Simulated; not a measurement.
# Na5SCoO2, PBE: a self-consistent calculation at fixed positions

Program: an electronic-structure code (development build), plane waves with its own PAW datasets. The cell is strained, with displaced atoms. It was generated, and needn't be a real material.

## Input

Lengths are in Å, energies in eV and positions fractional. Keys for the starting density, mixing and convergence are left out.

```yaml
crystal:
  lattice:
    - [4.524892, 0.000588, 0.09383]
    - [0.000588, 4.740461, 0.080769]
    - [0.164397, 0.141513, 8.356151]
  atoms:
    - { symbol: Na, position: [0.003534, 0.006742, 0.509228] }
    - { symbol: S, position: [0.507039, 0.492347, 0.496263] }
    - { symbol: Na, position: [0.991068, 0.515921, 0.247399] }
    - { symbol: Na, position: [0.49131, 0.996827, 0.25168] }
    - { symbol: Na, position: [0.995136, 0.503653, 0.741277] }
    - { symbol: Na, position: [0.497569, 0.014655, 0.745362] }
    - { symbol: Co, position: [0.997539, 0.00217, 0.002257] }
    - { symbol: O, position: [0.012352, 0.005057, 0.220395] }
    - { symbol: O, position: [0.000583, 0.006829, 0.780045] }
kpoints:
  mp_grid: { grid: [4, 4, 2], shift: [0.5, 0.5, 0.5] }
magnetization:
  spin_polarized: false
scf:
  occupations: { method: fermi_dirac }
  lower_state_search: "off"
hamiltonian:
  pseudopotentials: { kind: paw }
  xc: pbe
basis:
  ecutwfc: 420
```

## Result

- Free energy: -14598.8311 eV per cell, -1622.0923 eV per atom (its zero depends on the PAW datasets)
- Energy extrapolated to zero smearing: -14598.6580 eV per cell
- Valence electrons: 80
- k-points at the start of the run: 16
- Spin: not polarised

Electrons near each atom are the smooth valence density's integral over a sphere (radii in Å: Na 1.40, S 1.32, Co 1.39, O 0.95). The spheres may overlap, only waves up to 11 Å⁻¹ are summed, and the values aren't ionic charges.

| Atom | Electrons |
|---|---|
| Na 1 | 8.32 |
| S 2 | 5.22 |
| Na 3 | 8.32 |
| Na 4 | 8.39 |
| Na 5 | 8.31 |
| Na 6 | 8.38 |
| Co 7 | 16.91 |
| O 8 | 5.62 |
| O 9 | 5.62 |

Long-wave Fourier components of the smooth valence density, as its integral over the cell times exp(-iG·r), in electrons:

| h k l | d, Å | Re | Im |
|---|---|---|---|
| 0 0 1 | 8.347 | 3.76 | 0.11 |
| 0 1 0 | 4.738 | 29.1 | -0.78 |
| 1 0 0 | 4.522 | 28.8 | -0.05 |
| 0 1 1 | 4.182 | 14.6 | 0.55 |
| 0 0 2 | 4.174 | -13.7 | -2.38 |
| 0 1 -1 | 4.062 | 11.4 | 0.01 |
| 1 0 1 | 4.045 | 12.4 | 0.46 |
| 1 0 -1 | 3.911 | 13.0 | -0.19 |
| 1 -1 0 | 3.273 | 5.09 | -2.22 |
| 1 1 0 | 3.270 | 4.97 | -0.88 |
| 0 1 2 | 3.186 | 7.80 | -1.17 |
| 1 0 2 | 3.131 | 7.84 | -1.54 |
| 1 1 1 | 3.101 | 4.42 | 0.50 |
| 0 1 -2 | 3.080 | 7.91 | -0.06 |

This state isn't known to be the ground state.
